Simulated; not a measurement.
# Ir2P, revPBE: a self-consistent calculation at fixed positions

Program: an electronic-structure code (development build), plane waves with its own PAW datasets. The cell is strained, with displaced atoms. It was generated, and needn't be a real material.

## Input

Lengths are in Å, energies in eV and positions fractional. Keys for the starting density, mixing and convergence are left out.

```yaml
crystal:
  lattice:
    - [0.141735, 2.703307, 2.678961]
    - [2.824241, 0.052628, 2.768068]
    - [2.871019, 2.839192, 0.00585]
  atoms:
    - { symbol: Ir, position: [0.234172, 0.275248, 0.249147], spin: 1, spin_axis: [-0.21796, -0.92656, 0.30656] }
    - { symbol: Ir, position: [0.750101, 0.748518, 0.742335], spin: 1, spin_axis: [-0.41236, 0.90406, 0.11239] }
    - { symbol: P, position: [0.002878, 0.982631, 0.005505] }
kpoints:
  mp_grid: { grid: [6, 6, 6], shift: [0.0, 0.5, 0.5] }
magnetization:
  noncollinear: true
  spin_orbit: false
scf:
  occupations: { method: gaussian, width: 0.1861 }
hamiltonian:
  pseudopotentials: { kind: paw }
  xc: revpbe
basis:
  ecutwfc: 420
```

## Result

- Free energy: -24648.6007 eV per cell, -8216.2002 eV per atom (its zero depends on the PAW datasets)
- Energy extrapolated to zero smearing: -24648.5940 eV per cell
- Valence electrons: 39
- k-points at the start of the run: 108
- Spin: spinor wavefunctions, with every site's spin moment under 0.01 μB

Electrons near each atom are the smooth valence density's integral over a sphere (radii in Å: Ir 1.40, P 1.39). The spheres may overlap, only waves up to 11 Å⁻¹ are summed, and the values aren't ionic charges.

| Atom | Electrons |
|---|---|
| Ir 1 | 16.47 |
| Ir 2 | 16.46 |
| P 3 | 6.00 |

Long-wave Fourier components of the smooth valence density, as its integral over the cell times exp(-iG·r), in electrons:

| h k l | d, Å | Re | Im |
|---|---|---|---|
| 1 1 1 | 3.245 | 3.23 | 0.12 |
| 0 0 1 | 3.237 | 1.57 | -0.08 |
| 0 1 0 | 3.167 | 0.15 | 0.34 |
| 1 0 0 | 3.031 | 2.74 | 0.01 |
| 0 1 1 | 2.771 | -16.8 | 1.01 |
| 1 0 1 | 2.739 | -16.6 | -1.48 |
| 1 1 0 | 2.718 | -16.5 | 0.60 |
| 1 1 2 | 2.019 | 11.9 | 0.33 |
| 1 2 1 | 1.976 | 11.2 | -0.75 |
| 0 1 -1 | 1.961 | 11.1 | -1.06 |
| 1 0 -1 | 1.906 | 10.5 | 0.24 |
| 2 1 1 | 1.899 | 10.5 | 0.53 |
| 1 -1 0 | 1.884 | 10.1 | 1.22 |
| 1 2 2 | 1.711 | -1.40 | 0.07 |

This state isn't known to be the ground state.
